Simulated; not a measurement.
# Cu10Sr2, a composed functional: a self-consistent calculation at fixed positions

Program: an electronic-structure code (development build), plane waves with its own PAW datasets. The cell is strained, with displaced atoms. It was generated, and needn't be a real material.

## Input

Lengths are in Å, energies in eV and positions fractional. Keys for the starting density, mixing and convergence are left out.

```yaml
crystal:
  lattice:
    - [5.103544, 0.011619, 0.005115]
    - [-2.537764, 4.450413, 3.961649]
    - [2.545655, -4.4282, 3.941824]
  atoms:
    - { symbol: Cu, position: [0.312734, 0.801574, 0.167954] }
    - { symbol: Cu, position: [0.301689, 0.294012, 0.716487] }
    - { symbol: Cu, position: [0.630009, 0.635672, 0.36061] }
    - { symbol: Cu, position: [0.645891, 0.177865, 0.851187] }
    - { symbol: Sr, position: [0.001568, 0.992851, 0.028104] }
    - { symbol: Sr, position: [0.053364, 0.498588, 0.462873] }
    - { symbol: Cu, position: [0.49252, 0.207933, 0.240164] }
    - { symbol: Cu, position: [0.536882, 0.754857, 0.751309] }
    - { symbol: Cu, position: [0.482849, 0.483367, 0.998852] }
    - { symbol: Cu, position: [0.481947, 0.03682, 0.543284] }
    - { symbol: Cu, position: [0.92378, 0.477162, 0.027706] }
    - { symbol: Cu, position: [0.051845, 0.004406, 0.501166] }
kpoints:
  mp_grid: { grid: [4, 3, 3], shift: [0.5, 0.0, 0.0] }
magnetization:
  spin_polarized: false
scf:
  occupations: { method: fermi_dirac }
  lower_state_search: "off"
hamiltonian:
  pseudopotentials: { kind: paw }
  xc: { exchange: { pbe: 0.19, rpbe: 0.81 }, correlation: pbe }
basis:
  ecutwfc: 420
```

## Result

- Free energy: -73390.8389 eV per cell, -6115.9032 eV per atom (its zero depends on the PAW datasets)
- Energy extrapolated to zero smearing: -73390.7697 eV per cell
- Valence electrons: 210
- k-points at the start of the run: 18
- Spin: not polarised

Electrons near each atom are the smooth valence density's integral over a sphere (radii in Å: Cu 1.40, Sr 1.40). The spheres may overlap, only waves up to 11 Å⁻¹ are summed, and the values aren't ionic charges.

| Atom | Electrons |
|---|---|
| Cu 1 | 18.79 |
| Cu 2 | 19.07 |
| Cu 3 | 18.72 |
| Cu 4 | 18.96 |
| Sr 5 | 8.24 |
| Sr 6 | 8.23 |
| Cu 7 | 18.86 |
| Cu 8 | 18.63 |
| Cu 9 | 18.94 |
| Cu 10 | 18.99 |
| Cu 11 | 18.83 |
| Cu 12 | 18.80 |

Long-wave Fourier components of the smooth valence density, as the integral over the cell of the density times exp(-iG·r), in electrons:

| h k l | d, Å | Re | Im |
|---|---|---|---|
| 0 1 0 | 5.923 | 1.85 | -10.8 |
| 0 0 1 | 5.890 | 5.89 | 1.32 |
| 0 1 -1 | 4.445 | -56.0 | -15.3 |
| 1 0 0 | 4.435 | -55.7 | -6.38 |
| 1 -1 1 | 4.417 | -45.8 | 10.7 |
| 1 0 1 | 4.291 | -5.76 | 2.47 |
| 1 -1 0 | 4.284 | 1.64 | -16.3 |
| 0 1 1 | 3.952 | -17.8 | 2.63 |
| 1 1 0 | 3.098 | -2.40 | -10.3 |
| 1 0 -1 | 3.086 | -0.88 | 16.1 |
| 1 -2 1 | 3.083 | 0.12 | 17.5 |
| 1 -1 2 | 3.077 | -3.96 | 4.86 |
| 0 2 0 | 2.962 | 2.92 | -15.5 |
| 1 1 1 | 2.957 | 12.3 | -7.49 |

This state isn't known to be the ground state.
